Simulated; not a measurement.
# VF6K2Er, r2SCAN +U: a self-consistent calculation at fixed positions

Program: an electronic-structure code (development build), plane waves with its own PAW datasets. The cell is a known structure type with other elements put in, at an estimated volume. It was generated, and needn't be a real material.

## Input

Lengths are in Å, energies in eV and positions fractional. Keys for the starting density, mixing and convergence are left out.

```yaml
crystal:
  lattice:
    - [0.0, 4.437111, 4.437111]
    - [4.437111, 0.0, 4.437111]
    - [4.437111, 4.437111, 0.0]
  symmetry: { detect: false, time_reversal: true }
  atoms:
    - { symbol: V, position: [0.0, 0.0, 0.0] }
    - { symbol: F, position: [0.79, 0.21, 0.21] }
    - { symbol: F, position: [0.21, 0.79, 0.21] }
    - { symbol: F, position: [0.21, 0.79, 0.79] }
    - { symbol: F, position: [0.79, 0.21, 0.79] }
    - { symbol: F, position: [0.21, 0.21, 0.79] }
    - { symbol: F, position: [0.79, 0.79, 0.21] }
    - { symbol: K, position: [0.25, 0.25, 0.25] }
    - { symbol: K, position: [0.75, 0.75, 0.75] }
    - { symbol: Er, position: [0.5, 0.5, 0.5] }
kpoints:
  mp_grid: { grid: [4, 4, 4], shift: [0.0, 0.0, 0.0] }
magnetization:
  spin_polarized: false
scf:
  occupations: { method: fermi_dirac }
hamiltonian:
  pseudopotentials: { kind: paw }
  xc: r2scan
  hubbard:
    projectors: all-electron-ortho-atomic
    sites:
      - { species: Er, l: f, u_eff: 5.59 }
      - { species: V, l: d, u_eff: 1.69 }
basis:
  ecutwfc: 500
```

## Result

- Free energy: -22966.0060 eV per cell, -2296.6006 eV per atom (its zero depends on the PAW datasets)
- Energy extrapolated to zero smearing: -22965.9343 eV per cell
- Valence electrons: 95
- k-points at the start of the run: 36
- Spin: not polarised

Electrons near each atom are the smooth valence density's integral over a sphere (radii in Å: V 1.40, F 0.96, K 1.40, Er 1.40). The spheres may overlap, only waves up to 11 Å⁻¹ are summed, and the values aren't ionic charges.

| Atom | Electrons |
|---|---|
| V 1 | 13.87 |
| F 2 | 6.77 |
| F 3 | 6.77 |
| F 4 | 6.77 |
| F 5 | 6.77 |
| F 6 | 6.77 |
| F 7 | 6.77 |
| K 8 | 7.80 |
| K 9 | 7.80 |
| Er 10 | 19.94 |

Eigenvalues of the Hubbard occupation matrices (for one spin):

- V 1 3d: 0.10 0.15 0.17 0.32 0.94
- Er 10 4f: 0.00 1.00 1.00 1.00 1.00 1.00 1.00

Long-wave Fourier components of the smooth valence density, as its integral over the cell times exp(-iG·r), in electrons:

| h k l | d, Å | Re | Im |
|---|---|---|---|
| 0 0 1 | 5.123 | 2.01 | 0.00 |
| 0 1 0 | 5.123 | 2.01 | 0.00 |
| 1 0 0 | 5.123 | 2.07 | 0.00 |
| 1 1 1 | 5.123 | 2.07 | 0.00 |
| 0 1 1 | 4.437 | 29.0 | 0.00 |
| 1 0 1 | 4.437 | 29.1 | 0.00 |
| 1 1 0 | 4.437 | 29.1 | 0.00 |
| 0 1 -1 | 3.138 | 25.4 | 0.00 |
| 1 0 -1 | 3.138 | 25.5 | 0.00 |
| 1 1 2 | 3.138 | 25.5 | 0.00 |
| 1 2 1 | 3.138 | 25.5 | 0.00 |
| 1 -1 0 | 3.138 | 25.5 | 0.00 |
| 2 1 1 | 3.138 | 25.7 | 0.00 |
| 0 1 2 | 2.676 | -8.04 | 0.00 |

This state isn't known to be the ground state.
